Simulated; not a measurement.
# Sr2Se2O6, PBE: a self-consistent calculation at fixed positions

Program: an electronic-structure code (development build), plane waves with its own PAW datasets. The cell is disordered. It was generated, and needn't be a real material.

## Input

Lengths are in Å, energies in eV and positions fractional. Keys for the starting density, mixing and convergence are left out.

```yaml
crystal:
  lattice:
    - [4.390999, 0.268079, -0.411495]
    - [0.421941, 5.910494, 1.181579]
    - [0.194305, -0.309909, 6.049787]
  atoms:
    - { symbol: Sr, position: [0.730069, 0.769279, 0.510832] }
    - { symbol: Sr, position: [0.244821, 0.176158, 0.143116] }
    - { symbol: Se, position: [0.764524, 0.274939, 0.453117] }
    - { symbol: Se, position: [0.69033, 0.355262, 0.839936] }
    - { symbol: O, position: [0.278785, 0.603886, 0.820629] }
    - { symbol: O, position: [0.176827, 0.73458, 0.226289] }
    - { symbol: O, position: [0.059517, 0.005504, 0.762366] }
    - { symbol: O, position: [0.599916, 0.89889, 0.921716] }
    - { symbol: O, position: [0.237401, 0.491131, 0.455881] }
    - { symbol: O, position: [0.285112, 0.239778, 0.676552] }
kpoints:
  mp_grid: { grid: [4, 3, 3], shift: [0.0, 0.5, 0.5] }
magnetization:
  spin_polarized: false
scf:
  occupations: { method: fermi_dirac }
  lower_state_search: "off"
hamiltonian:
  pseudopotentials: { kind: paw }
  xc: pbe
basis:
  ecutwfc: 420
```

## Result

- Free energy: -21416.4502 eV per cell, -2141.6450 eV per atom (its zero depends on the PAW datasets)
- Energy extrapolated to zero smearing: -21416.3108 eV per cell
- Valence electrons: 88
- k-points at the start of the run: 19
- Spin: not polarised

Electrons near each atom are the smooth valence density's integral over a sphere (radii in Å: Sr 1.40, Se 1.40, O 0.95). The spheres may overlap, only waves up to 11 Å⁻¹ are summed, and the values aren't ionic charges.

| Atom | Electrons |
|---|---|
| Sr 1 | 8.03 |
| Sr 2 | 8.06 |
| Se 3 | 14.93 |
| Se 4 | 14.84 |
| O 5 | 5.29 |
| O 6 | 5.34 |
| O 7 | 5.29 |
| O 8 | 5.26 |
| O 9 | 5.34 |
| O 10 | 5.38 |

Long-wave Fourier components of the smooth valence density, as the integral over the cell of the density times exp(-iG·r), in electrons:

| h k l | d, Å | Re | Im |
|---|---|---|---|
| 0 0 1 | 5.974 | -8.04 | 13.4 |
| 0 1 0 | 5.932 | -6.62 | -18.0 |
| 0 1 1 | 4.581 | 11.3 | 1.35 |
| 1 0 0 | 4.377 | -2.90 | 6.17 |
| 0 1 -1 | 3.916 | 0.23 | 6.92 |
| 1 1 0 | 3.746 | 14.5 | 0.43 |
| 1 0 -1 | 3.677 | 1.78 | -2.73 |
| 1 0 1 | 3.400 | -12.6 | -13.2 |
| 1 -1 0 | 3.333 | -6.92 | -2.77 |
| 1 1 1 | 3.215 | 0.47 | 2.66 |
| 1 1 -1 | 3.134 | -3.69 | -9.66 |
| 1 -1 -1 | 3.117 | -1.23 | -10.3 |
| 0 0 2 | 2.987 | 0.30 | 15.8 |
| 0 2 0 | 2.966 | -17.6 | 9.81 |

This state isn't known to be the ground state.
